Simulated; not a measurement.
# SeCa2, PBE: a self-consistent calculation at fixed positions

Program: an electronic-structure code (development build), plane waves with its own PAW datasets. The cell is a known structure type with other elements put in, at an estimated volume. It was generated, and needn't be a real material.

## Input

Lengths are in Å, energies in eV and positions fractional. Keys for the starting density, mixing and convergence are left out.

```yaml
crystal:
  lattice:
    - [0.0, 3.562868, 3.562868]
    - [3.562868, 0.0, 3.562868]
    - [3.562868, 3.562868, 0.0]
  atoms:
    - { symbol: Se, position: [0.0, 0.0, 0.0] }
    - { symbol: Ca, position: [0.25, 0.25, 0.25] }
    - { symbol: Ca, position: [0.75, 0.75, 0.75] }
kpoints:
  mp_grid: { grid: [5, 5, 5], shift: [0.0, 0.0, 0.0] }
magnetization:
  spin_polarized: false
scf:
  occupations: { method: fermi_dirac }
  lower_state_search: "off"
hamiltonian:
  pseudopotentials: { kind: paw }
  xc: pbe
basis:
  ecutwfc: 420
```

## Result

- Free energy: -9105.6710 eV per cell, -3035.2237 eV per atom (its zero depends on the PAW datasets)
- Energy extrapolated to zero smearing: -9105.6396 eV per cell
- Valence electrons: 36
- k-points at the start of the run: 10
- Spin: not polarised

Electrons near each atom are the smooth valence density's integral over a sphere (radii in Å: Se 1.40, Ca 1.40). The spheres may overlap, only waves up to 11 Å⁻¹ are summed, and the values aren't ionic charges.

| Atom | Electrons |
|---|---|
| Se 1 | 15.08 |
| Ca 2 | 8.45 |
| Ca 3 | 8.45 |

Long-wave Fourier components of the smooth valence density, as its integral over the cell times exp(-iG·r), in electrons:

| h k l | d, Å | Re | Im |
|---|---|---|---|
| 0 0 1 | 4.114 | 12.7 | 0.00 |
| 0 1 0 | 4.114 | 12.7 | 0.00 |
| 1 0 0 | 4.114 | 12.7 | 0.00 |
| 1 1 1 | 4.114 | 12.7 | 0.00 |
| 0 1 1 | 3.563 | -0.46 | 0.00 |
| 1 0 1 | 3.563 | -0.46 | 0.00 |
| 1 1 0 | 3.563 | -0.46 | 0.00 |
| 0 1 -1 | 2.519 | 19.2 | 0.00 |
| 1 0 -1 | 2.519 | 19.2 | 0.00 |
| 1 1 2 | 2.519 | 19.2 | 0.00 |
| 1 2 1 | 2.519 | 19.2 | 0.00 |
| 1 -1 0 | 2.519 | 19.2 | 0.00 |
| 2 1 1 | 2.519 | 19.2 | 0.00 |
| 0 1 2 | 2.148 | 8.25 | 0.00 |

This state isn't known to be the ground state.
